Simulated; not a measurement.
# Mo2Al2B2, PBE: a self-consistent calculation at fixed positions

Program: an electronic-structure code (development build), plane waves with its own PAW datasets. The cell matches entry 1528606 of the Crystallography Open Database, at 1.022 times its volume per atom.

## Input

Lengths are in Å, energies in eV and positions fractional. Keys for the starting density, mixing and convergence are left out.

```yaml
crystal:
  lattice:
    - [3.235786, 0.0, 0.0]
    - [1.617893, -7.044282, 0.0]
    - [0.0, 0.0, -3.124971]
  atoms:
    - { symbol: Mo, position: [0.0891, 0.8218, 0.75] }
    - { symbol: Mo, position: [0.9109, 0.1782, 0.25] }
    - { symbol: Al, position: [0.304, 0.392, 0.75] }
    - { symbol: Al, position: [0.696, 0.608, 0.25] }
    - { symbol: B, position: [0.465, 0.07, 0.75] }
    - { symbol: B, position: [0.535, 0.93, 0.25] }
kpoints:
  mp_grid: { grid: [6, 3, 6], shift: [0.0, 0.5, 0.0] }
magnetization:
  spin_polarized: false
scf:
  occupations: { method: methfessel_paxton, width: 0.0372 }
  lower_state_search: "off"
hamiltonian:
  pseudopotentials: { kind: paw }
  xc: pbe
basis:
  ecutwfc: 420
```

## Result

- Free energy: -11301.5427 eV per cell, -1883.5904 eV per atom (its zero depends on the PAW datasets)
- Energy extrapolated to zero smearing: -11301.5425 eV per cell
- Valence electrons: 40
- k-points at the start of the run: 40
- Spin: not polarised

Electrons near each atom are the smooth valence density's integral over a sphere (radii in Å: Mo 1.40, Al 1.40, B 1.15). The spheres may overlap, only waves up to 11 Å⁻¹ are summed, and the values aren't ionic charges.

| Atom | Electrons |
|---|---|
| Mo 1 | 12.94 |
| Mo 2 | 12.94 |
| Al 3 | 2.48 |
| Al 4 | 2.48 |
| B 5 | 3.22 |
| B 6 | 3.22 |

Long-wave Fourier components of the smooth valence density, as its integral over the cell times exp(-iG·r), in electrons:

| h k l | d, Å | Re | Im |
|---|---|---|---|
| 0 1 0 | 7.044 | 12.0 | 0.00 |
| 0 2 0 | 3.522 | -8.61 | 0.00 |
| 1 0 0 | 3.154 | 10.5 | 0.00 |
| 1 1 0 | 3.154 | 10.5 | 0.00 |
| 0 1 1 | 2.857 | -11.6 | 0.00 |
| 0 1 -1 | 2.857 | 11.6 | 0.00 |
| 1 2 0 | 2.664 | -2.81 | 0.00 |
| 1 -1 0 | 2.664 | -2.81 | 0.00 |
| 0 3 0 | 2.348 | -10.5 | 0.00 |
| 0 2 1 | 2.337 | -7.53 | 0.00 |
| 0 2 -1 | 2.337 | 7.53 | 0.00 |
| 1 0 1 | 2.220 | 5.77 | 0.00 |
| 1 0 -1 | 2.220 | -5.77 | 0.00 |
| 1 1 1 | 2.220 | -5.77 | 0.00 |

This state isn't known to be the ground state.
